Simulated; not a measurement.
# AuF5Mn, r2SCAN +U: a self-consistent calculation at fixed positions

Program: an electronic-structure code (development build), plane waves with its own PAW datasets. The cell is a known structure type with other elements put in, at an estimated volume. It was generated, and needn't be a real material.

## Input

Lengths are in Å, energies in eV and positions fractional. Keys for the starting density, mixing and convergence are left out.

```yaml
crystal:
  lattice:
    - [5.62507044, 0.0, 0.0]
    - [0.03266738, 5.05900705, 0.0]
    - [-0.57429417, -1.13523604, 3.54527815]
  atoms:
    - { symbol: Au, position: [0.0, 0.0, 0.0] }
    - { symbol: F, position: [0.1389, 0.2717, 0.8031] }
    - { symbol: F, position: [0.8611, 0.7283, 0.1969] }
    - { symbol: F, position: [0.5, 0.5, 0.5] }
    - { symbol: F, position: [0.686, 0.1416, 0.8871] }
    - { symbol: F, position: [0.314, 0.8584, 0.1129] }
    - { symbol: Mn, position: [0.5, 0.5, 0.0] }
kpoints:
  mp_grid: { grid: [3, 4, 5], shift: [0.5, 0.0, 0.5] }
magnetization:
  spin_polarized: true
scf:
  occupations: { method: fermi_dirac, width: 0.0265 }
hamiltonian:
  pseudopotentials: { kind: paw }
  xc: r2scan
  hubbard: { projectors: atomic, sites: [{ species: Mn, l: d, u_eff: 5.66 }] }
basis:
  ecutwfc: 500
```

## Result

- Free energy: -21113.9747 eV per cell, -3016.2821 eV per atom (its zero depends on the PAW datasets)
- Energy extrapolated to zero smearing: -21113.9746 eV per cell
- Valence electrons: 69
- k-points at the start of the run: 31
- Spin: collinear
- Total spin moment of the cell: about 5.0 μB

Electrons near each atom are the smooth valence density's integral over a sphere (radii in Å: Au 1.40, F 0.96, Mn 1.40). The spheres may overlap, only waves up to 11 Å⁻¹ are summed, and the values aren't ionic charges. The spin moments are the program's own, from other spheres that don't overlap.

| Atom | Electrons | Spin moment, μB |
|---|---|---|
| Au 1 | 18.12 | 0.09 |
| F 2 | 6.72 | 0.02 |
| F 3 | 6.72 | 0.02 |
| F 4 | 6.84 | 0.02 |
| F 5 | 6.76 | 0.01 |
| F 6 | 6.76 | 0.01 |
| Mn 7 | 14.48 | 3.97 |

Eigenvalues of the Hubbard occupation matrices (spin up; spin down):

- Mn 7 3d: 0.94 0.99 1.00 1.00 1.00; 0.03 0.05 0.06 0.09 0.16

Long-wave Fourier components of the smooth valence density, as its integral over the cell times exp(-iG·r), in electrons:

| h k l | d, Å | Re | Im |
|---|---|---|---|
| 1 0 0 | 5.554 | -0.27 | 0.00 |
| 0 1 0 | 4.818 | 2.63 | 0.00 |
| 1 -1 0 | 3.718 | 27.3 | 0.00 |
| 1 1 0 | 3.566 | 25.7 | 0.00 |
| 0 0 1 | 3.545 | 30.8 | 0.00 |
| 0 1 -1 | 3.392 | -4.04 | 0.00 |
| 1 0 -1 | 3.229 | 4.90 | 0.00 |
| 1 1 -1 | 3.065 | 18.2 | 0.00 |
| 1 0 1 | 2.795 | 6.60 | 0.00 |
| 2 0 0 | 2.777 | 16.9 | 0.00 |
| 1 -1 1 | 2.750 | 0.76 | 0.00 |
| 0 1 1 | 2.513 | 23.5 | 0.00 |
| 2 -1 0 | 2.451 | 6.43 | 0.00 |
| 1 -1 -1 | 2.414 | 16.7 | 0.00 |

This state isn't known to be the ground state.
